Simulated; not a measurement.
# I2O2Gd2, r2SCANh: a self-consistent calculation at fixed positions

Program: an electronic-structure code (development build), plane waves with its own PAW datasets. The cell is a known structure type with other elements put in, at an estimated volume. It was generated, and needn't be a real material.

## Input

Lengths are in Å, energies in eV and positions fractional. Keys for the starting density, mixing and convergence are left out.

```yaml
crystal:
  lattice:
    - [3.971384, 0.0, 0.0]
    - [0.0, 4.423051, 0.0]
    - [0.0, 0.0, 9.731316]
  atoms:
    - { symbol: I, position: [0.25, 0.25, 0.16758] }
    - { symbol: I, position: [0.75, 0.75, 0.83242] }
    - { symbol: O, position: [0.75, 0.75, 0.4679] }
    - { symbol: O, position: [0.25, 0.25, 0.5321] }
    - { symbol: Gd, position: [0.75, 0.25, 0.39341], spin: 7.0 }
    - { symbol: Gd, position: [0.25, 0.75, 0.60659], spin: -7.0 }
kpoints:
  mp_grid: { grid: [3, 2, 1], shift: [0, 0, 0] }
magnetization:
  spin_polarized: true
scf:
  occupations: { method: fermi_dirac }
hamiltonian:
  pseudopotentials: { kind: paw }
  xc: r2scanh
basis:
  ecutwfc: 500
```

## Result

The hybrid ran on the mesh above. Its free energy and density were then corrected to a 5×4×2 mesh, by adding the change that an r2SCAN run showed between the two meshes.

- Free energy: -34895.4841 eV per cell, -5815.9140 eV per atom (its zero depends on the PAW datasets)
- Valence electrons: 82
- k-points at the start of the run: 4
- Spin: collinear
- Total spin moment of the cell: about 0.0 μB

Electrons near each atom are the smooth valence density's integral over a sphere (radii in Å: I 1.40, O 0.95, Gd 1.40). The spheres may overlap, only waves up to 11 Å⁻¹ are summed, and the values aren't ionic charges. The spin moments are the program's own, from other spheres that don't overlap.

| Atom | Electrons | Spin moment, μB |
|---|---|---|
| I 1 | 15.20 | -0.02 |
| I 2 | 15.20 | 0.02 |
| O 3 | 5.72 | -0.01 |
| O 4 | 5.72 | 0.01 |
| Gd 5 | 15.67 | 6.89 |
| Gd 6 | 15.67 | -6.89 |

Long-wave Fourier components of the smooth valence density, as the integral over the cell of the density times exp(-iG·r), in electrons:

| h k l | d, Å | Re | Im |
|---|---|---|---|
| 0 0 1 | 9.731 | -21.8 | 0.00 |
| 0 0 2 | 4.866 | 2.56 | 0.00 |
| 0 1 1 | 4.027 | -35.4 | 0.00 |
| 0 1 -1 | 4.027 | 35.4 | 0.00 |
| 1 0 1 | 3.677 | -3.66 | 0.00 |
| 1 0 -1 | 3.677 | 3.66 | 0.00 |
| 0 1 2 | 3.273 | -0.70 | 0.00 |
| 0 1 -2 | 3.273 | 0.70 | 0.00 |
| 0 0 3 | 3.244 | -20.2 | 0.00 |
| 1 0 2 | 3.077 | -42.1 | 0.00 |
| 1 0 -2 | 3.077 | 42.1 | 0.00 |
| 1 1 0 | 2.955 | -8.58 | 0.00 |
| 1 -1 0 | 2.955 | 8.58 | 0.00 |
| 1 1 1 | 2.828 | -16.3 | 0.00 |

This state isn't known to be the ground state. The atoms' spin moments are those before the correction to the finer mesh.
